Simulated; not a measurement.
# OB, r2SCAN: a self-consistent calculation at fixed positions

Program: an electronic-structure code (development build), plane waves with its own PAW datasets. The system is an isolated atom, molecule or cluster in a periodic box.

## Input

Lengths are in Å, energies in eV and positions fractional. Keys for the starting density, mixing and convergence are left out.

```yaml
crystal:
  lattice:
    - [11.711437, 0.0, 0.0]
    - [0.0, 11.489487, 0.0]
    - [0.0, 0.0, 10.172974]
  atoms:
    - { symbol: O, position: [0.45633, 0.028607, 0.582479] }
    - { symbol: B, position: [0.553333, 0.122322, 0.551737] }
kpoints:
  mp_grid: { grid: [1, 1, 1], shift: [0.0, 0.0, 0.0] }
magnetization:
  spin_polarized: false
scf:
  occupations: { method: gaussian, width: 0.2004 }
  lower_state_search: "off"
hamiltonian:
  pseudopotentials: { kind: paw }
  xc: r2scan
basis:
  ecutwfc: 500
```

## Result

- Free energy: -718.5060 eV per cell, -359.2530 eV per atom (its zero depends on the PAW datasets)
- Energy extrapolated to zero smearing: -718.4339 eV per cell
- Valence electrons: 9
- k-points at the start of the run: 1
- Spin: not polarised

Electrons near each atom are the smooth valence density's integral over a sphere (radii in Å: O 0.95, B 1.15). The spheres may overlap, only waves up to 11 Å⁻¹ are summed, and the values aren't ionic charges.

| Atom | Electrons |
|---|---|
| O 1 | 5.39 |
| B 2 | 2.22 |

Long-wave Fourier components of the smooth valence density, as its integral over the cell times exp(-iG·r), in electrons:

| h k l | d, Å | Re | Im |
|---|---|---|---|
| 1 0 0 | 11.711 | -8.30 | -0.85 |
| 0 1 0 | 11.489 | 7.86 | -2.84 |
| 0 0 1 | 10.173 | -7.64 | 3.81 |
| 1 1 0 | 8.202 | -7.05 | 1.51 |
| 1 -1 0 | 8.202 | -7.53 | -3.62 |
| 1 0 1 | 7.680 | 7.60 | -2.86 |
| 1 0 -1 | 7.680 | 6.49 | 4.22 |
| 0 1 1 | 7.617 | -5.61 | 5.88 |
| 0 1 -1 | 7.617 | -7.70 | -0.99 |
| 1 1 1 | 6.385 | 5.60 | -4.54 |
| 1 1 -1 | 6.385 | 6.30 | 1.84 |
| 1 -1 1 | 6.385 | 7.94 | -0.13 |
| 1 -1 -1 | 6.385 | 4.85 | 6.28 |
| 2 0 0 | 5.856 | 6.51 | 1.69 |

This state isn't known to be the ground state.
